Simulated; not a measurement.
# Sc4Sr4O2, PBE: a self-consistent calculation at fixed positions

Program: an electronic-structure code (development build), plane waves with its own PAW datasets. The cell is a known structure type with other elements put in, at an estimated volume. It was generated, and needn't be a real material.

## Input

Lengths are in Å, energies in eV and positions fractional. Keys for the starting density, mixing and convergence are left out.

```yaml
crystal:
  lattice:
    - [0.0, 0.0, 5.853685]
    - [6.701253, 0.0, 0.0]
    - [3.350626, 5.856126, -2.926843]
  atoms:
    - { symbol: Sc, position: [0.84922, 0.29914, 0.69844] }
    - { symbol: Sc, position: [0.15078, 0.70086, 0.30156] }
    - { symbol: Sc, position: [0.65078, 0.99758, 0.30156] }
    - { symbol: Sc, position: [0.34922, 0.00242, 0.69844] }
    - { symbol: Sr, position: [0.59013, 0.58214, 0.18026] }
    - { symbol: Sr, position: [0.40987, 0.41786, 0.81974] }
    - { symbol: Sr, position: [0.90987, 0.7624, 0.81974] }
    - { symbol: Sr, position: [0.09013, 0.2376, 0.18026] }
    - { symbol: O, position: [0.25, 0.5, 0.0] }
    - { symbol: O, position: [0.75, 0.5, 0.0] }
kpoints:
  mp_grid: { grid: [4, 3, 3], shift: [0.5, 0.0, 0.5] }
magnetization:
  spin_polarized: false
scf:
  occupations: { method: fermi_dirac }
  lower_state_search: "off"
hamiltonian:
  pseudopotentials: { kind: paw }
  xc: pbe
basis:
  ecutwfc: 420
```

## Result

- Free energy: -23850.1753 eV per cell, -2385.0175 eV per atom (its zero depends on the PAW datasets)
- Energy extrapolated to zero smearing: -23849.9466 eV per cell
- Valence electrons: 96
- k-points at the start of the run: 12
- Spin: not polarised

Electrons near each atom are the smooth valence density's integral over a sphere (radii in Å: Sc 1.40, Sr 1.40, O 0.95). The spheres may overlap, only waves up to 11 Å⁻¹ are summed, and the values aren't ionic charges.

| Atom | Electrons |
|---|---|
| Sc 1 | 9.43 |
| Sc 2 | 9.43 |
| Sc 3 | 9.43 |
| Sc 4 | 9.43 |
| Sr 5 | 8.50 |
| Sr 6 | 8.50 |
| Sr 7 | 8.50 |
| Sr 8 | 8.50 |
| O 9 | 5.82 |
| O 10 | 5.82 |

Long-wave Fourier components of the smooth valence density, as its integral over the cell times exp(-iG·r), in electrons:

| h k l | d, Å | Re | Im |
|---|---|---|---|
| 0 0 1 | 5.856 | 12.6 | 0.00 |
| 0 1 1 | 5.816 | -10.7 | 0.00 |
| 0 1 0 | 5.816 | -10.7 | 0.00 |
| 1 1 1 | 3.522 | 3.76 | 0.00 |
| 1 -1 0 | 3.522 | -3.76 | 0.00 |
| 1 -1 -2 | 3.522 | 3.76 | 0.00 |
| 1 1 -1 | 3.522 | -3.76 | 0.00 |
| 0 1 2 | 3.373 | -24.0 | 0.00 |
| 0 1 -1 | 3.373 | -24.0 | 0.00 |
| 0 2 1 | 3.351 | -9.37 | 0.00 |
| 0 0 2 | 2.928 | -21.4 | 0.00 |
| 2 0 -1 | 2.927 | 33.3 | 0.00 |
| 0 2 2 | 2.908 | 7.02 | 0.00 |
| 0 2 0 | 2.908 | 7.02 | 0.00 |

This state isn't known to be the ground state.
